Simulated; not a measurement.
# TeAl, PBE: a self-consistent calculation at fixed positions

Program: an electronic-structure code (development build), plane waves with its own PAW datasets. The system is an isolated atom, molecule or cluster in a periodic box.

## Input

Lengths are in Å, energies in eV and positions fractional. Keys for the starting density, mixing and convergence are left out.

```yaml
crystal:
  lattice:
    - [11.787829, 0.0, 0.0]
    - [0.0, 13.261674, 0.0]
    - [0.0, 0.0, 10.932132]
  atoms:
    - { symbol: Te, position: [0.769488, 0.287993, 0.825304] }
    - { symbol: Al, position: [0.661459, 0.081752, 0.868334] }
kpoints:
  mp_grid: { grid: [1, 1, 1], shift: [0.0, 0.0, 0.0] }
magnetization:
  spin_polarized: false
scf:
  occupations: { method: fermi_dirac }
  lower_state_search: "off"
hamiltonian:
  pseudopotentials: { kind: paw }
  xc: pbe
basis:
  ecutwfc: 420
```

## Result

- Free energy: -7514.3018 eV per cell, -3757.1509 eV per atom (its zero depends on the PAW datasets)
- Energy extrapolated to zero smearing: -7514.1750 eV per cell
- Valence electrons: 19
- k-points at the start of the run: 1
- Spin: not polarised

Electrons near each atom are the smooth valence density's integral over a sphere (radii in Å: Te 1.40, Al 1.40). The spheres may overlap, only waves up to 11 Å⁻¹ are summed, and the values aren't ionic charges.

| Atom | Electrons |
|---|---|
| Te 1 | 13.91 |
| Al 2 | 1.52 |

Long-wave Fourier components of the smooth valence density, as its integral over the cell times exp(-iG·r), in electrons:

| h k l | d, Å | Re | Im |
|---|---|---|---|
| 0 1 0 | 13.262 | -1.52 | -16.5 |
| 1 0 0 | 11.788 | 0.58 | 17.5 |
| 0 0 1 | 10.932 | 8.67 | 15.5 |
| 1 1 0 | 8.810 | 14.0 | -3.08 |
| 1 -1 0 | 8.810 | -16.9 | -0.64 |
| 0 1 1 | 8.435 | 13.4 | -9.03 |
| 0 1 -1 | 8.435 | -14.0 | -5.62 |
| 1 0 1 | 8.016 | -14.4 | 8.68 |
| 1 0 -1 | 8.016 | 14.4 | 7.18 |
| 1 1 1 | 6.860 | 9.05 | 10.9 |
| 1 1 -1 | 6.860 | 2.99 | -12.8 |
| 1 -1 1 | 6.860 | -6.91 | -14.0 |
| 1 -1 -1 | 6.860 | -8.41 | 13.8 |
| 0 2 0 | 6.631 | -11.6 | 4.89 |

This state isn't known to be the ground state.
